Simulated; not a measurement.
# Al4S8Mn2, PBE: a self-consistent calculation at fixed positions

Program: an electronic-structure code (development build), plane waves with its own PAW datasets. The cell is a known structure type with other elements put in, then strained and with its atoms displaced. It was generated, and needn't be a real material.

## Input

Lengths are in Å, energies in eV and positions fractional. Keys for the starting density, mixing and convergence are left out.

```yaml
crystal:
  lattice:
    - [-0.040369, 5.092741, 5.099713]
    - [5.042231, 0.001613, 5.057731]
    - [5.121702, 5.130229, -0.077858]
  atoms:
    - { symbol: Al, position: [0.658725, 0.601017, 0.611509] }
    - { symbol: Al, position: [0.129373, 0.642732, 0.602343] }
    - { symbol: Al, position: [0.622266, 0.625382, 0.143059] }
    - { symbol: Al, position: [0.606016, 0.11491, 0.639282] }
    - { symbol: S, position: [0.376468, 0.358637, 0.412801] }
    - { symbol: S, position: [0.385601, 0.889516, 0.888719] }
    - { symbol: S, position: [0.350522, 0.394083, 0.872555] }
    - { symbol: S, position: [0.849129, 0.397815, 0.879757] }
    - { symbol: S, position: [0.876164, 0.384435, 0.35465] }
    - { symbol: S, position: [0.877556, 0.877984, 0.874572] }
    - { symbol: S, position: [0.371131, 0.867769, 0.387879] }
    - { symbol: S, position: [0.888981, 0.865423, 0.386093] }
    - { symbol: Mn, position: [0.992649, 0.013017, 0.994775] }
    - { symbol: Mn, position: [0.254824, 0.267142, 0.246037] }
  symmetry: { detect: false, time_reversal: true }
kpoints:
  mp_grid: { grid: [3, 3, 3], shift: [0.5, 0.0, 0.5] }
magnetization:
  spin_polarized: true
scf:
  occupations: { method: fermi_dirac, width: 0.0394 }
  lower_state_search: "off"
hamiltonian:
  pseudopotentials: { kind: paw }
  xc: pbe
basis:
  ecutwfc: 420
```

## Result

- Free energy: -17175.7156 eV per cell, -1226.8368 eV per atom (its zero depends on the PAW datasets)
- Energy extrapolated to zero smearing: -17175.7156 eV per cell
- Valence electrons: 90
- k-points at the start of the run: 14
- Spin: collinear
- Total spin moment of the cell: about 0.0 μB

Electrons near each atom are the smooth valence density's integral over a sphere (radii in Å: Al 1.40, S 1.32, Mn 1.40). The spheres may overlap, only waves up to 11 Å⁻¹ are summed, and the values aren't ionic charges. The spin moments are the program's own, from other spheres that don't overlap.

| Atom | Electrons | Spin moment, μB |
|---|---|---|
| Al 1 | 1.95 | 0.01 |
| Al 2 | 2.13 | 0.00 |
| Al 3 | 2.02 | 0.00 |
| Al 4 | 2.09 | 0.00 |
| S 5 | 5.52 | 0.04 |
| S 6 | 5.45 | -0.04 |
| S 7 | 5.42 | 0.04 |
| S 8 | 5.47 | -0.04 |
| S 9 | 5.48 | 0.04 |
| S 10 | 5.46 | -0.04 |
| S 11 | 5.44 | 0.05 |
| S 12 | 5.46 | -0.04 |
| Mn 13 | 14.55 | -3.64 |
| Mn 14 | 14.55 | 3.70 |

Long-wave Fourier components of the smooth valence density, as its integral over the cell times exp(-iG·r), in electrons:

| h k l | d, Å | Re | Im |
|---|---|---|---|
| 0 0 1 | 5.976 | 10.4 | -9.82 |
| 1 0 0 | 5.918 | 10.5 | -10.3 |
| 1 1 1 | 5.856 | 10.1 | 8.86 |
| 0 1 0 | 5.853 | 8.62 | -10.9 |
| 1 1 0 | 5.117 | -0.95 | 1.33 |
| 1 0 1 | 5.111 | 0.51 | 1.08 |
| 0 1 1 | 5.101 | 0.40 | 0.45 |
| 1 0 -1 | 3.655 | 22.6 | 1.25 |
| 0 1 -1 | 3.628 | 22.4 | -2.86 |
| 1 1 2 | 3.624 | 22.7 | 0.43 |
| 2 1 1 | 3.603 | 22.5 | 1.41 |
| 1 -1 0 | 3.597 | 22.4 | 0.73 |
| 1 2 1 | 3.571 | 22.1 | -4.67 |
| 1 1 -1 | 3.112 | 10.5 | -12.5 |

This state isn't known to be the ground state.
